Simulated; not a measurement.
# Cs2Ag2Cd2Be6, r2SCAN: a self-consistent calculation at fixed positions

Program: an electronic-structure code (development build), plane waves with its own PAW datasets. The cell is a known structure type with other elements put in, at an estimated volume. It was generated, and needn't be a real material.

## Input

Lengths are in Å, energies in eV and positions fractional. Keys for the starting density, mixing and convergence are left out.

```yaml
crystal:
  lattice:
    - [3.689685, 0.0, 0.0]
    - [1.844842, -6.885188, 0.0]
    - [0.0, 0.0, -9.631081]
  atoms:
    - { symbol: Cs, position: [0.74239, 0.51522, 0.75] }
    - { symbol: Cs, position: [0.25761, 0.48478, 0.25] }
    - { symbol: Ag, position: [0.0, 0.0, 0.0] }
    - { symbol: Ag, position: [0.0, 0.0, 0.5] }
    - { symbol: Cd, position: [0.45766, 0.08468, 0.75] }
    - { symbol: Cd, position: [0.54234, 0.91532, 0.25] }
    - { symbol: Be, position: [0.37962, 0.24076, 0.95493] }
    - { symbol: Be, position: [0.62038, 0.75924, 0.45493] }
    - { symbol: Be, position: [0.62038, 0.75924, 0.04507] }
    - { symbol: Be, position: [0.37962, 0.24076, 0.54507] }
    - { symbol: Be, position: [0.05921, 0.88158, 0.75] }
    - { symbol: Be, position: [0.94079, 0.11842, 0.25] }
kpoints:
  mp_grid: { grid: [5, 3, 2], shift: [0.5, 0.0, 0.5] }
magnetization:
  spin_polarized: false
scf:
  occupations: { method: fermi_dirac }
  lower_state_search: "off"
hamiltonian:
  pseudopotentials: { kind: paw }
  xc: r2scan
basis:
  ecutwfc: 500
```

## Result

- Free energy: -43663.3434 eV per cell, -3638.6120 eV per atom (its zero depends on the PAW datasets)
- Energy extrapolated to zero smearing: -43663.2452 eV per cell
- Valence electrons: 108
- k-points at the start of the run: 8
- Spin: not polarised

Electrons near each atom are the smooth valence density's integral over a sphere (radii in Å: Cs 1.40, Ag 1.40, Cd 1.40, Be 1.31). The spheres may overlap, only waves up to 11 Å⁻¹ are summed, and the values aren't ionic charges.

| Atom | Electrons |
|---|---|
| Cs 1 | 6.76 |
| Cs 2 | 6.76 |
| Ag 3 | 18.17 |
| Ag 4 | 18.17 |
| Cd 5 | 19.11 |
| Cd 6 | 19.11 |
| Be 7 | 1.58 |
| Be 8 | 1.58 |
| Be 9 | 1.58 |
| Be 10 | 1.58 |
| Be 11 | 1.73 |
| Be 12 | 1.73 |

Long-wave Fourier components of the smooth valence density, as its integral over the cell times exp(-iG·r), in electrons:

| h k l | d, Å | Re | Im |
|---|---|---|---|
| 0 1 0 | 6.885 | 55.1 | 0.00 |
| 0 1 1 | 5.601 | 16.4 | 0.00 |
| 0 1 -1 | 5.601 | -16.4 | 0.00 |
| 0 0 2 | 4.816 | -11.3 | 0.00 |
| 0 1 2 | 3.946 | 10.5 | 0.00 |
| 0 1 -2 | 3.946 | 10.5 | 0.00 |
| 1 1 0 | 3.564 | -1.71 | 0.00 |
| 1 0 0 | 3.564 | -1.71 | 0.00 |
| 0 2 0 | 3.443 | 46.4 | 0.00 |
| 1 1 1 | 3.342 | -1.32 | 0.00 |
| 1 1 -1 | 3.342 | 1.32 | 0.00 |
| 1 0 1 | 3.342 | 1.32 | 0.00 |
| 1 0 -1 | 3.342 | -1.32 | 0.00 |
| 0 2 1 | 3.242 | 24.7 | 0.00 |

This state isn't known to be the ground state.
